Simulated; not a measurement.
# Ni2MnSn, LDA with spin-orbit coupling: a self-consistent calculation at fixed positions

Program: an electronic-structure code (development build), plane waves with its own PAW datasets. The cell matches entry 1538638 of the Crystallography Open Database, at 1.003 times its volume per atom.

## Input

Lengths are in Å, energies in eV and positions fractional. Keys for the starting density, mixing and convergence are left out.

```yaml
crystal:
  lattice:
    - [0.0, 3.027348, 3.027348]
    - [3.027348, 0.0, 3.027348]
    - [3.027348, 3.027348, 0.0]
  atoms:
    - { symbol: Ni, position: [0.25, 0.25, 0.25], spin: 2, spin_axis: [0.70711, 0.70711, 0.0] }
    - { symbol: Ni, position: [0.75, 0.75, 0.75], spin: 2, spin_axis: [0.70711, 0.70711, 0.0] }
    - { symbol: Mn, position: [0.0, 0.0, 0.0], spin: 4.5, spin_axis: [0.70711, 0.70711, 0.0] }
    - { symbol: Sn, position: [0.5, 0.5, 0.5] }
kpoints:
  mp_grid: { grid: [5, 5, 5], shift: [0.0, 0.0, 0.0] }
magnetization:
  noncollinear: true
  spin_orbit: true
scf:
  occupations: { method: fermi_dirac }
hamiltonian:
  pseudopotentials: { kind: paw_fr }
  xc: lda
basis:
  ecutwfc: 420
```

## Result

- Free energy: -21270.6466 eV per cell, -5317.6617 eV per atom (its zero depends on the PAW datasets)
- Energy extrapolated to zero smearing: -21270.6070 eV per cell
- Valence electrons: 65
- k-points at the start of the run: 27
- Spin: spinor wavefunctions
- Total spin moment of the cell: about (2.8, 2.8, 0.0) μB

Electrons near each atom are the smooth valence density's integral over a sphere (radii in Å: Ni 1.38, Mn 1.40, Sn 1.40). The spheres may overlap, only waves up to 11 Å⁻¹ are summed, and the values aren't ionic charges. The spin moments are the program's own, under a smooth weight round each atom that overlaps its neighbours', so an atom can show some of a neighbour's spin and they needn't add up to the total.

| Atom | Electrons | Spin moment (x, y, z), μB |
|---|---|---|
| Ni 1 | 17.79 | 0.17, 0.17, 0.00 |
| Ni 2 | 17.79 | 0.17, 0.17, 0.00 |
| Mn 3 | 14.45 | 2.27, 2.27, 0.00 |
| Sn 4 | 12.61 | -0.01, -0.01, 0.00 |

Long-wave Fourier components of the smooth valence density, as its integral over the cell times exp(-iG·r), in electrons:

| h k l | d, Å | Re | Im |
|---|---|---|---|
| 0 0 1 | 3.496 | 2.10 | 0.00 |
| 0 1 0 | 3.496 | 2.10 | 0.00 |
| 1 0 0 | 3.496 | 2.10 | 0.00 |
| 1 1 1 | 3.496 | 2.10 | 0.00 |
| 0 1 1 | 3.027 | -8.76 | 0.00 |
| 1 0 1 | 3.027 | -8.76 | 0.00 |
| 1 1 0 | 3.027 | -8.76 | 0.00 |
| 0 1 -1 | 2.141 | 35.8 | 0.00 |
| 1 0 -1 | 2.141 | 35.8 | 0.00 |
| 1 1 2 | 2.141 | 35.8 | 0.00 |
| 1 2 1 | 2.141 | 35.8 | 0.00 |
| 1 -1 0 | 2.141 | 35.8 | 0.00 |
| 2 1 1 | 2.141 | 35.8 | 0.00 |
| 1 1 -1 | 1.826 | 2.23 | 0.00 |

This state isn't known to be the ground state.
